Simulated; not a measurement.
# Ag2YIn, PBE: a self-consistent calculation at fixed positions

Program: an electronic-structure code (development build), plane waves with its own PAW datasets. The cell matches entry 1509655 of the Crystallography Open Database, at 0.992 times its volume per atom.

## Input

Lengths are in Å, energies in eV and positions fractional. Keys for the starting density, mixing and convergence are left out.

```yaml
crystal:
  lattice:
    - [0.0, 3.447563, 3.447563]
    - [3.447563, 0.0, 3.447563]
    - [3.447563, 3.447563, 0.0]
  atoms:
    - { symbol: Ag, position: [0.25, 0.25, 0.25] }
    - { symbol: Ag, position: [0.75, 0.75, 0.75] }
    - { symbol: "Y", position: [0.5, 0.5, 0.5] }
    - { symbol: In, position: [0.0, 0.0, 0.0] }
kpoints:
  mp_grid: { grid: [5, 5, 5], shift: [0.0, 0.0, 0.0] }
magnetization:
  spin_polarized: false
scf:
  occupations: { method: methfessel_paxton, width: 0.0871 }
  lower_state_search: "off"
hamiltonian:
  pseudopotentials: { kind: paw }
  xc: pbe
basis:
  ecutwfc: 420
```

## Result

- Free energy: -24629.1075 eV per cell, -6157.2769 eV per atom (its zero depends on the PAW datasets)
- Energy extrapolated to zero smearing: -24629.1064 eV per cell
- Valence electrons: 62
- k-points at the start of the run: 10
- Spin: not polarised

Electrons near each atom are the smooth valence density's integral over a sphere (radii in Å: Ag 1.40, Y 1.40, In 1.40). The spheres may overlap, only waves up to 11 Å⁻¹ are summed, and the values aren't ionic charges.

| Atom | Electrons |
|---|---|
| Ag 1 | 18.15 |
| Ag 2 | 18.15 |
| Y 3 | 8.91 |
| In 4 | 11.51 |

Long-wave Fourier components of the smooth valence density, as the integral over the cell of the density times exp(-iG·r), in electrons:

| h k l | d, Å | Re | Im |
|---|---|---|---|
| 0 0 1 | 3.981 | 2.44 | 0.00 |
| 0 1 0 | 3.981 | 2.44 | 0.00 |
| 1 0 0 | 3.981 | 2.44 | 0.00 |
| 1 1 1 | 3.981 | 2.44 | 0.00 |
| 0 1 1 | 3.448 | -13.2 | 0.00 |
| 1 0 1 | 3.448 | -13.2 | 0.00 |
| 1 1 0 | 3.448 | -13.2 | 0.00 |
| 0 1 -1 | 2.438 | 31.1 | 0.00 |
| 1 0 -1 | 2.438 | 31.1 | 0.00 |
| 1 1 2 | 2.438 | 31.1 | 0.00 |
| 1 -1 0 | 2.438 | 31.1 | 0.00 |
| 1 2 1 | 2.438 | 31.1 | 0.00 |
| 2 1 1 | 2.438 | 31.1 | 0.00 |
| 0 1 2 | 2.079 | 1.91 | 0.00 |

This state isn't known to be the ground state.
